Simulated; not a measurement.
# Er4F12, r2SCAN: a self-consistent calculation at fixed positions

Program: an electronic-structure code (development build), plane waves with its own PAW datasets. The cell is strained, with displaced atoms. It was generated, and needn't be a real material.

## Input

Lengths are in Å, energies in eV and positions fractional. Keys for the starting density, mixing and convergence are left out.

```yaml
crystal:
  lattice:
    - [6.427015, -0.007686, 0.005317]
    - [-0.008283, 6.919901, 0.030397]
    - [0.003665, 0.019444, 4.419532]
  atoms:
    - { symbol: Er, position: [0.366694, 0.242456, 0.108358] }
    - { symbol: Er, position: [0.161111, 0.721801, 0.56722] }
    - { symbol: Er, position: [0.855942, 0.285288, 0.471168] }
    - { symbol: Er, position: [0.586164, 0.750934, 0.924538] }
    - { symbol: F, position: [0.523614, 0.247531, 0.536651] }
    - { symbol: F, position: [0.956652, 0.756771, 0.092312] }
    - { symbol: F, position: [0.996991, 0.281198, 0.888513] }
    - { symbol: F, position: [0.498505, 0.735981, 0.418267] }
    - { symbol: F, position: [0.186163, 0.075182, 0.33746] }
    - { symbol: F, position: [0.309835, 0.902056, 0.875706] }
    - { symbol: F, position: [0.653814, 0.470956, 0.119876] }
    - { symbol: F, position: [0.878318, 0.53826, 0.661025] }
    - { symbol: F, position: [0.84914, 0.934488, 0.612213] }
    - { symbol: F, position: [0.646529, 0.073307, 0.143453] }
    - { symbol: F, position: [0.320229, 0.557168, 0.818172] }
    - { symbol: F, position: [0.175003, 0.415808, 0.366313] }
kpoints:
  mp_grid: { grid: [3, 3, 4], shift: [0.0, 0.0, 0.5] }
magnetization:
  spin_polarized: false
scf:
  occupations: { method: fermi_dirac }
  lower_state_search: standard
hamiltonian:
  pseudopotentials: { kind: paw }
  xc: r2scan
basis:
  ecutwfc: 500
```

## Result

- Free energy: -58129.7242 eV per cell, -3633.1078 eV per atom (its zero depends on the PAW datasets)
- Energy extrapolated to zero smearing: -58128.9308 eV per cell
- Valence electrons: 172
- k-points at the start of the run: 18
- Spin: not polarised

Electrons near each atom are the smooth valence density's integral over a sphere (radii in Å: Er 1.40, F 0.96). The spheres may overlap, only waves up to 11 Å⁻¹ are summed, and the values aren't ionic charges.

| Atom | Electrons |
|---|---|
| Er 1 | 20.24 |
| Er 2 | 20.20 |
| Er 3 | 20.10 |
| Er 4 | 19.94 |
| F 5 | 6.80 |
| F 6 | 6.70 |
| F 7 | 6.78 |
| F 8 | 6.79 |
| F 9 | 6.82 |
| F 10 | 6.83 |
| F 11 | 6.78 |
| F 12 | 6.84 |
| F 13 | 6.71 |
| F 14 | 6.77 |
| F 15 | 6.89 |
| F 16 | 6.83 |

Long-wave Fourier components of the smooth valence density, as the integral over the cell of the density times exp(-iG·r), in electrons:

| h k l | d, Å | Re | Im |
|---|---|---|---|
| 0 1 0 | 6.920 | -9.74 | 0.20 |
| 1 0 0 | 6.427 | -6.13 | -6.10 |
| 1 -1 0 | 4.715 | -11.3 | 4.04 |
| 1 1 0 | 4.704 | -0.34 | -5.58 |
| 0 0 1 | 4.419 | -5.52 | 0.14 |
| 0 1 1 | 3.740 | -24.0 | 0.23 |
| 0 1 -1 | 3.710 | 36.3 | 11.2 |
| 1 0 1 | 3.644 | -35.1 | 7.36 |
| 1 0 -1 | 3.639 | -30.7 | -8.08 |
| 0 2 0 | 3.460 | -51.9 | 2.59 |
| 1 1 1 | 3.232 | -22.0 | 4.39 |
| 1 -1 -1 | 3.232 | 46.1 | 11.3 |
| 1 -1 1 | 3.217 | 19.9 | -14.0 |
| 2 0 0 | 3.213 | -3.01 | 4.28 |

This state isn't known to be the ground state. Spin polarisation was switched off, and a magnetic state may lie much lower.
